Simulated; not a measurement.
# Tl4CrNb2, r2SCAN +U: a self-consistent calculation at fixed positions

Program: an electronic-structure code (development build), plane waves with its own PAW datasets. The cell is a known structure type with other elements put in, at an estimated volume. It was generated, and needn't be a real material.

## Input

Lengths are in Å, energies in eV and positions fractional. Keys for the starting density, mixing and convergence are left out.

```yaml
crystal:
  lattice:
    - [0.0, 3.568623, 0.0]
    - [4.074268, -1.784311, 5.633052]
    - [3.117311, 0.0, -5.633052]
  atoms:
    - { symbol: Tl, position: [0.6353, 0.2706, 0.9746] }
    - { symbol: Tl, position: [0.3647, 0.7294, 0.0254] }
    - { symbol: Cr, position: [0.0, 0.0, 0.0] }
    - { symbol: Tl, position: [0.899, 0.798, 0.554] }
    - { symbol: Tl, position: [0.101, 0.202, 0.446] }
    - { symbol: Nb, position: [0.2575, 0.515, 0.32] }
    - { symbol: Nb, position: [0.7425, 0.485, 0.68] }
kpoints:
  mp_grid: { grid: [5, 3, 3], shift: [0.0, 0.0, 0.0] }
magnetization:
  spin_polarized: false
scf:
  occupations: { method: fermi_dirac }
  lower_state_search: "off"
hamiltonian:
  pseudopotentials: { kind: paw }
  xc: r2scan
  hubbard:
    projectors: all-electron-ortho-atomic
    sites:
      - { species: Cr, l: d, u_eff: 3.33 }
      - { species: Nb, l: d, u_eff: 2.28 }
basis:
  ecutwfc: 500
```

## Result

- Free energy: -58327.0576 eV per cell, -8332.4368 eV per atom (its zero depends on the PAW datasets)
- Energy extrapolated to zero smearing: -58326.9728 eV per cell
- Valence electrons: 92
- k-points at the start of the run: 23
- Spin: not polarised

Electrons near each atom are the smooth valence density's integral over a sphere (radii in Å: Tl 1.40, Cr 1.40, Nb 1.40). The spheres may overlap, only waves up to 11 Å⁻¹ are summed, and the values aren't ionic charges.

| Atom | Electrons |
|---|---|
| Tl 1 | 11.60 |
| Tl 2 | 11.60 |
| Cr 3 | 13.43 |
| Tl 4 | 11.68 |
| Tl 5 | 11.68 |
| Nb 6 | 11.56 |
| Nb 7 | 11.56 |

Eigenvalues of the Hubbard occupation matrices (for one spin):

- Cr 3 3d: 0.07 0.07 0.77 0.81 0.84
- Nb 6 4d: 0.33 0.39 0.42 0.55 0.57
- Nb 7 4d: 0.33 0.39 0.42 0.55 0.57

Long-wave Fourier components of the smooth valence density, as its integral over the cell times exp(-iG·r), in electrons:

| h k l | d, Å | Re | Im |
|---|---|---|---|
| 0 1 0 | 6.292 | -5.65 | 0.00 |
| 0 0 1 | 5.827 | 4.17 | 0.00 |
| 0 1 -1 | 5.633 | 14.2 | 0.00 |
| 0 1 1 | 3.583 | 9.46 | 0.00 |
| 0 2 -1 | 3.448 | 6.93 | 0.00 |
| 1 0 0 | 3.433 | 11.7 | 0.00 |
| 1 -1 0 | 3.433 | 11.7 | 0.00 |
| 0 1 -2 | 3.216 | 8.15 | 0.00 |
| 0 2 0 | 3.146 | -2.31 | 0.00 |
| 1 0 -1 | 3.121 | 7.01 | 0.00 |
| 1 -1 1 | 3.121 | 7.01 | 0.00 |
| 0 0 2 | 2.914 | 24.1 | 0.00 |
| 1 0 1 | 2.818 | -24.3 | 0.00 |
| 1 -1 -1 | 2.818 | -24.3 | 0.00 |

This state isn't known to be the ground state.
